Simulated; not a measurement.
# Na4Zr2Se6Cd, r2SCAN: a self-consistent calculation at fixed positions

Program: an electronic-structure code (development build), plane waves with its own PAW datasets. The cell is a crystal's, with a point defect. It was generated, and needn't be a real material.

## Input

Lengths are in Å, energies in eV and positions fractional. Keys for the starting density, mixing and convergence are left out.

```yaml
crystal:
  lattice:
    - [7.174445, -0.000317, 0.010554]
    - [3.587498, -6.197643, 0.009459]
    - [2.413696, 0.004677, -7.1039]
  atoms:
    - { symbol: Na, position: [0.991045, 0.983773, 0.993583] }
    - { symbol: Na, position: [0.126221, 0.699497, 0.528958] }
    - { symbol: Na, position: [0.879523, 0.294502, 0.506089] }
    - { symbol: Zr, position: [0.673143, 0.664276, 0.000396] }
    - { symbol: Zr, position: [0.320223, 0.330524, 0.027526] }
    - { symbol: Na, position: [0.553467, 0.997466, 0.457397] }
    - { symbol: Se, position: [0.902228, 0.669334, 0.212274] }
    - { symbol: Se, position: [0.448395, 0.668483, 0.786179] }
    - { symbol: Se, position: [0.067506, 0.354762, 0.777539] }
    - { symbol: Se, position: [0.566274, 0.358077, 0.244855] }
    - { symbol: Se, position: [0.295758, 0.993071, 0.245283] }
    - { symbol: Se, position: [0.738148, 0.96712, 0.803415] }
    - { symbol: Cd, position: [0.467945, 0.384277, 0.619217] }
kpoints:
  mp_grid: { grid: [3, 3, 3], shift: [0.5, 0.5, 0.5] }
magnetization:
  spin_polarized: false
scf:
  occupations: { method: gaussian, width: 0.0129 }
  lower_state_search: "off"
hamiltonian:
  pseudopotentials: { kind: paw }
  xc: r2scan
basis:
  ecutwfc: 500
```

## Result

- Free energy: -55496.0792 eV per cell, -4268.9292 eV per atom (its zero depends on the PAW datasets)
- Energy extrapolated to zero smearing: -55496.0792 eV per cell
- Valence electrons: 176
- k-points at the start of the run: 14
- Spin: not polarised

Electrons near each atom are the smooth valence density's integral over a sphere (radii in Å: Na 1.40, Zr 1.40, Se 1.40, Cd 1.40). The spheres may overlap, only waves up to 11 Å⁻¹ are summed, and the values aren't ionic charges.

| Atom | Electrons |
|---|---|
| Na 1 | 8.30 |
| Na 2 | 8.29 |
| Na 3 | 8.27 |
| Zr 4 | 9.90 |
| Zr 5 | 9.74 |
| Na 6 | 8.29 |
| Se 7 | 15.17 |
| Se 8 | 15.19 |
| Se 9 | 15.11 |
| Se 10 | 15.10 |
| Se 11 | 15.11 |
| Se 12 | 15.19 |
| Cd 13 | 18.94 |

Long-wave Fourier components of the smooth valence density, as its integral over the cell times exp(-iG·r), in electrons:

| h k l | d, Å | Re | Im |
|---|---|---|---|
| 0 0 1 | 7.107 | 5.95 | 9.66 |
| 0 1 0 | 6.197 | -15.1 | -5.01 |
| 1 1 0 | 5.961 | -2.05 | 13.9 |
| 1 0 0 | 5.958 | -21.1 | 3.32 |
| 1 0 1 | 5.370 | 8.64 | 1.79 |
| 1 1 1 | 5.367 | -20.5 | -0.66 |
| 0 1 -1 | 4.674 | 2.20 | 23.9 |
| 0 1 1 | 4.668 | 8.75 | 2.41 |
| 1 1 -1 | 4.043 | -4.92 | -16.2 |
| 1 0 -1 | 4.040 | 9.71 | 7.18 |
| 0 0 2 | 3.554 | -25.6 | -6.05 |
| 2 1 1 | 3.538 | 6.03 | 11.2 |
| 1 2 0 | 3.531 | -3.87 | -11.7 |
| 1 -1 0 | 3.530 | 16.2 | -4.38 |

This state isn't known to be the ground state.
